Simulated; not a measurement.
# W, r2SCAN: a self-consistent calculation at fixed positions

Program: an electronic-structure code (development build), plane waves with its own PAW datasets. The system is an isolated atom, molecule or cluster in a periodic box.

## Input

Lengths are in Å, energies in eV and positions fractional. Keys for the starting density, mixing and convergence are left out.

```yaml
crystal:
  lattice:
    - [9.50974, 0.0, 0.0]
    - [0.0, 9.50974, 0.0]
    - [0.0, 0.0, 9.50974]
  atoms:
    - { symbol: W, position: [0.5, 0.5, 0.5], spin: 4.0 }
kpoints:
  mp_grid: { grid: [1, 1, 1], shift: [0.0, 0.0, 0.0] }
magnetization:
  spin_polarized: true
scf:
  occupations: { method: fermi_dirac }
hamiltonian:
  pseudopotentials: { kind: paw }
  xc: r2scan
basis:
  ecutwfc: 500
```

## Result

- Free energy: -10389.3363 eV per cell, -10389.3363 eV per atom (its zero depends on the PAW datasets)
- Energy extrapolated to zero smearing: -10389.3363 eV per cell
- Valence electrons: 14
- k-points at the start of the run: 1
- Spin: collinear
- Total spin moment of the cell: about 6.0 μB

Electrons near each atom are the smooth valence density's integral over a sphere (radii in Å: W 1.40). The spheres may overlap, only waves up to 11 Å⁻¹ are summed, and the values aren't ionic charges. The spin moments are the program's own, from other spheres that don't overlap.

| Atom | Electrons | Spin moment, μB |
|---|---|---|
| W 1 | 12.09 | 6.00 |

Long-wave Fourier components of the smooth valence density, as its integral over the cell times exp(-iG·r), in electrons:

| h k l | d, Å | Re | Im |
|---|---|---|---|
| 0 0 1 | 9.510 | -13.0 | 0.00 |
| 0 1 0 | 9.510 | -13.0 | 0.00 |
| 1 0 0 | 9.510 | -13.0 | 0.00 |
| 0 1 1 | 6.724 | 12.1 | 0.00 |
| 0 1 -1 | 6.724 | 12.1 | 0.00 |
| 1 0 1 | 6.724 | 12.1 | 0.00 |
| 1 0 -1 | 6.724 | 12.1 | 0.00 |
| 1 1 0 | 6.724 | 12.1 | 0.00 |
| 1 -1 0 | 6.724 | 12.1 | 0.00 |
| 1 1 1 | 5.490 | -11.3 | 0.00 |
| 1 1 -1 | 5.490 | -11.3 | 0.00 |
| 1 -1 1 | 5.490 | -11.3 | 0.00 |
| 1 -1 -1 | 5.490 | -11.3 | 0.00 |
| 0 0 2 | 4.755 | 10.6 | 0.00 |

This state isn't known to be the ground state.
